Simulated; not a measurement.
# KDyS2, PBE with spin-orbit coupling: a self-consistent calculation at fixed positions

Program: an electronic-structure code (development build), plane waves with its own PAW datasets. The cell is a known structure type with other elements put in, at an estimated volume. It was generated, and needn't be a real material.

## Input

Lengths are in Å, energies in eV and positions fractional. Keys for the starting density, mixing and convergence are left out.

```yaml
crystal:
  lattice:
    - [1.992694, 3.451444, 0.0]
    - [-1.992694, 3.451444, 0.0]
    - [0.0, -2.300963, 7.297337]
  atoms:
    - { symbol: K, position: [0.0, 0.0, 0.0] }
    - { symbol: Dy, position: [0.5, 0.5, 0.5], spin: 5, spin_axis: [0.0, -0.30072, 0.95371] }
    - { symbol: S, position: [0.23376, 0.23376, 0.70128] }
    - { symbol: S, position: [0.76624, 0.76624, 0.29872] }
kpoints:
  mp_grid: { grid: [5, 5, 3], shift: [0.0, 0.0, 0.0] }
magnetization:
  noncollinear: true
  spin_orbit: true
scf:
  occupations: { method: fermi_dirac, width: 0.037 }
hamiltonian:
  pseudopotentials: { kind: paw_fr }
  xc: pbe
basis:
  ecutwfc: 420
```

## Result

- Free energy: -13966.6123 eV per cell, -3491.6531 eV per atom (its zero depends on the PAW datasets)
- Energy extrapolated to zero smearing: -13966.6050 eV per cell
- Valence electrons: 41
- k-points at the start of the run: 24
- Spin: spinor wavefunctions
- Total spin moment of the cell: about (0.0, -2.5, 4.2) μB

Electrons near each atom are the smooth valence density's integral over a sphere (radii in Å: K 1.40, Dy 1.40, S 1.32). The spheres may overlap, only waves up to 11 Å⁻¹ are summed, and the values aren't ionic charges. The spin moments are the program's own, under a smooth weight round each atom that overlaps its neighbours', so an atom can show some of a neighbour's spin and they needn't add up to the total.

| Atom | Electrons | Spin moment (x, y, z), μB |
|---|---|---|
| K 1 | 7.87 | 0.00, 0.00, 0.00 |
| Dy 2 | 17.76 | 0.00, -2.39, 3.90 |
| S 3 | 5.41 | 0.00, -0.02, 0.04 |
| S 4 | 5.41 | 0.00, -0.02, 0.04 |

Long-wave Fourier components of the smooth valence density, as its integral over the cell times exp(-iG·r), in electrons:

| h k l | d, Å | Re | Im |
|---|---|---|---|
| 0 0 1 | 7.297 | -13.4 | 0.00 |
| 0 0 2 | 3.649 | 14.2 | 0.00 |
| 0 1 0 | 3.409 | -7.28 | 0.00 |
| 1 0 0 | 3.409 | -7.28 | 0.00 |
| 1 1 -1 | 3.409 | -7.28 | 0.00 |
| 0 1 -1 | 3.292 | 12.7 | 0.00 |
| 1 0 -1 | 3.292 | 12.7 | 0.00 |
| 1 1 0 | 3.292 | 12.7 | 0.00 |
| 0 1 1 | 2.919 | 21.9 | 0.00 |
| 1 0 1 | 2.919 | 21.9 | 0.00 |
| 1 1 -2 | 2.919 | 21.9 | 0.00 |
| 0 1 -2 | 2.711 | -4.88 | 0.00 |
| 1 0 -2 | 2.711 | -4.88 | 0.00 |
| 1 1 1 | 2.711 | -4.89 | 0.00 |

This state isn't known to be the ground state. An open f shell has many self-consistent states, and a run often ends in a higher one.
